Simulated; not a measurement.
# Al2S8P2, a composed functional: a self-consistent calculation at fixed positions

Program: an electronic-structure code (development build), plane waves with its own PAW datasets. The cell is disordered. It was generated, and needn't be a real material.

## Input

Lengths are in Å, energies in eV and positions fractional. Keys for the starting density, mixing and convergence are left out.

```yaml
crystal:
  lattice:
    - [7.13418, -0.427465, 0.604802]
    - [1.170766, 6.757155, 0.72641]
    - [0.273664, 0.25642, 6.402863]
  atoms:
    - { symbol: Al, position: [0.56369, 0.972274, 0.9623] }
    - { symbol: S, position: [0.166202, 0.879073, 0.14368] }
    - { symbol: S, position: [0.114588, 0.379111, 0.393302] }
    - { symbol: S, position: [0.496042, 0.539904, 0.35268] }
    - { symbol: S, position: [0.685608, 0.438706, 0.74061] }
    - { symbol: Al, position: [0.846635, 0.216701, 0.138735] }
    - { symbol: S, position: [0.204586, 0.774098, 0.599744] }
    - { symbol: S, position: [0.313476, 0.508153, 0.976128] }
    - { symbol: S, position: [0.878493, 0.071953, 0.609323] }
    - { symbol: S, position: [0.83001, 0.733555, 0.400182] }
    - { symbol: P, position: [0.912572, 0.663356, 0.953241] }
    - { symbol: P, position: [0.452915, 0.085308, 0.416673] }
kpoints:
  mp_grid: { grid: [3, 3, 3], shift: [0.0, 0.5, 0.5] }
magnetization:
  spin_polarized: false
scf:
  occupations: { method: fermi_dirac }
  lower_state_search: "off"
hamiltonian:
  pseudopotentials: { kind: paw }
  xc: { exchange: { b88: 0.56, rpbe: 0.44 }, correlation: pbesol }
basis:
  ecutwfc: 420
```

## Result

- Free energy: -9859.9265 eV per cell, -821.6605 eV per atom (its zero depends on the PAW datasets)
- Energy extrapolated to zero smearing: -9859.7487 eV per cell
- Valence electrons: 64
- k-points at the start of the run: 14
- Spin: not polarised

Electrons near each atom are the smooth valence density's integral over a sphere (radii in Å: Al 1.40, S 1.32, P 1.39). The spheres may overlap, only waves up to 11 Å⁻¹ are summed, and the values aren't ionic charges.

| Atom | Electrons |
|---|---|
| Al 1 | 1.46 |
| S 2 | 4.90 |
| S 3 | 4.84 |
| S 4 | 4.83 |
| S 5 | 4.86 |
| Al 6 | 1.45 |
| S 7 | 4.81 |
| S 8 | 4.81 |
| S 9 | 4.88 |
| S 10 | 4.84 |
| P 11 | 3.77 |
| P 12 | 3.72 |

Long-wave Fourier components of the smooth valence density, as the integral over the cell of the density times exp(-iG·r), in electrons:

| h k l | d, Å | Re | Im |
|---|---|---|---|
| 1 0 0 | 7.080 | 3.79 | -1.42 |
| 0 1 0 | 6.781 | -6.05 | 7.15 |
| 0 0 1 | 6.303 | -7.56 | -3.94 |
| 1 1 0 | 5.169 | 7.48 | 4.28 |
| 1 0 1 | 4.983 | -6.32 | -1.78 |
| 0 1 1 | 4.973 | -1.36 | 1.37 |
| 1 -1 0 | 4.664 | 1.25 | -2.97 |
| 1 0 -1 | 4.473 | 4.68 | -3.15 |
| 1 1 1 | 4.417 | 1.08 | 7.65 |
| 0 1 -1 | 4.327 | -4.03 | 2.14 |
| 1 -1 -1 | 3.793 | -2.41 | 1.56 |
| 1 -1 1 | 3.706 | -0.36 | -4.80 |
| 1 1 -1 | 3.677 | 1.05 | -3.84 |
| 2 0 0 | 3.540 | -3.72 | 1.60 |

This state isn't known to be the ground state.
